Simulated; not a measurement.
# B, r2SCAN: a self-consistent calculation at fixed positions

Program: an electronic-structure code (development build), plane waves with its own PAW datasets. The system is an isolated atom, molecule or cluster in a periodic box.

## Input

Lengths are in Å, energies in eV and positions fractional. Keys for the starting density, mixing and convergence are left out.

```yaml
crystal:
  lattice:
    - [8.50876, 0.0, 0.0]
    - [0.0, 8.281067, 0.0]
    - [0.0, 0.0, 11.134131]
  atoms:
    - { symbol: B, position: [0.358096, 0.065973, 0.500678] }
kpoints:
  mp_grid: { grid: [1, 1, 1], shift: [0.0, 0.0, 0.0] }
magnetization:
  spin_polarized: false
scf:
  occupations: { method: fermi_dirac }
  lower_state_search: "off"
hamiltonian:
  pseudopotentials: { kind: paw }
  xc: r2scan
basis:
  ecutwfc: 500
```

## Result

- Free energy: -149.7947 eV per cell, -149.7947 eV per atom (its zero depends on the PAW datasets)
- Energy extrapolated to zero smearing: -149.6596 eV per cell
- Valence electrons: 3
- k-points at the start of the run: 1
- Spin: not polarised

Electrons near each atom are the smooth valence density's integral over a sphere (radii in Å: B 1.15). The spheres may overlap, only waves up to 11 Å⁻¹ are summed, and the values aren't ionic charges.

| Atom | Electrons |
|---|---|
| B 1 | 1.86 |

Long-wave Fourier components of the smooth valence density, as its integral over the cell times exp(-iG·r), in electrons:

| h k l | d, Å | Re | Im |
|---|---|---|---|
| 0 0 1 | 11.134 | -2.77 | 0.01 |
| 1 0 0 | 8.509 | -1.65 | -2.05 |
| 0 1 0 | 8.281 | 2.39 | -1.05 |
| 1 0 1 | 6.761 | 1.54 | 1.89 |
| 1 0 -1 | 6.761 | 1.52 | 1.90 |
| 0 1 1 | 6.645 | -2.21 | 0.98 |
| 0 1 -1 | 6.645 | -2.22 | 0.96 |
| 1 1 0 | 5.934 | -2.04 | -1.06 |
| 1 -1 0 | 5.934 | -0.60 | -2.22 |
| 0 0 2 | 5.567 | 2.21 | -0.02 |
| 1 1 1 | 5.237 | 1.90 | 0.97 |
| 1 1 -1 | 5.237 | 1.89 | 0.99 |
| 1 -1 1 | 5.237 | 0.57 | 2.06 |
| 1 -1 -1 | 5.237 | 0.55 | 2.06 |

This state isn't known to be the ground state.
